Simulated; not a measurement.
# Ga2O6La2, PBE: a self-consistent calculation at fixed positions

Program: an electronic-structure code (development build), plane waves with its own PAW datasets. The cell is strained, with displaced atoms. It was generated, and needn't be a real material.

## Input

Lengths are in Å, energies in eV and positions fractional. Keys for the starting density, mixing and convergence are left out.

```yaml
crystal:
  lattice:
    - [2.850386, 1.586327, 4.544774]
    - [-2.724552, 1.574537, 4.471102]
    - [0.052706, -3.174631, 4.512862]
  atoms:
    - { symbol: Ga, position: [0.96791, 0.997519, 0.010816] }
    - { symbol: Ga, position: [0.491965, 0.519519, 0.502397] }
    - { symbol: O, position: [0.82717, 0.686984, 0.212186] }
    - { symbol: O, position: [0.254331, 0.816914, 0.661912] }
    - { symbol: O, position: [0.721622, 0.23771, 0.76715] }
    - { symbol: O, position: [0.194388, 0.298364, 0.773373] }
    - { symbol: O, position: [0.774121, 0.101672, 0.301152] }
    - { symbol: O, position: [0.343238, 0.701699, 0.210365] }
    - { symbol: La, position: [0.299298, 0.232547, 0.227516] }
    - { symbol: La, position: [0.737848, 0.702642, 0.774385] }
kpoints:
  mp_grid: { grid: [4, 4, 4], shift: [0.0, 0.0, 0.5] }
magnetization:
  spin_polarized: false
scf:
  occupations: { method: gaussian, width: 0.0404 }
  lower_state_search: "off"
hamiltonian:
  pseudopotentials: { kind: paw }
  xc: pbe
basis:
  ecutwfc: 420
```

## Result

- Free energy: -23479.9320 eV per cell, -2347.9932 eV per atom (its zero depends on the PAW datasets)
- Energy extrapolated to zero smearing: -23479.9320 eV per cell
- Valence electrons: 84
- k-points at the start of the run: 32
- Spin: not polarised

Electrons near each atom are the smooth valence density's integral over a sphere (radii in Å: Ga 1.40, O 0.95, La 1.40). The spheres may overlap, only waves up to 11 Å⁻¹ are summed, and the values aren't ionic charges.

| Atom | Electrons |
|---|---|
| Ga 1 | 13.95 |
| Ga 2 | 13.34 |
| O 3 | 5.77 |
| O 4 | 5.76 |
| O 5 | 5.75 |
| O 6 | 5.70 |
| O 7 | 5.88 |
| O 8 | 5.77 |
| La 9 | 8.20 |
| La 10 | 8.27 |

Long-wave Fourier components of the smooth valence density, as the integral over the cell of the density times exp(-iG·r), in electrons:

| h k l | d, Å | Re | Im |
|---|---|---|---|
| 1 0 0 | 4.570 | -1.67 | 2.39 |
| 1 1 1 | 4.508 | 1.29 | 3.03 |
| 0 1 0 | 4.490 | 0.49 | 2.53 |
| 0 0 1 | 4.489 | 1.36 | -0.90 |
| 1 0 1 | 3.959 | 17.8 | 4.53 |
| 1 1 0 | 3.886 | 16.8 | 1.98 |
| 0 1 1 | 3.884 | 17.8 | -4.49 |
| 2 1 1 | 2.796 | 16.0 | 5.59 |
| 1 -1 0 | 2.787 | 16.8 | 5.29 |
| 1 0 -1 | 2.761 | 15.5 | 2.61 |
| 1 1 2 | 2.758 | 16.0 | -3.43 |
| 0 1 -1 | 2.750 | 10.4 | 0.69 |
| 1 2 1 | 2.734 | 19.1 | 0.14 |
| 2 0 1 | 2.399 | 13.3 | -0.40 |

This state isn't known to be the ground state.
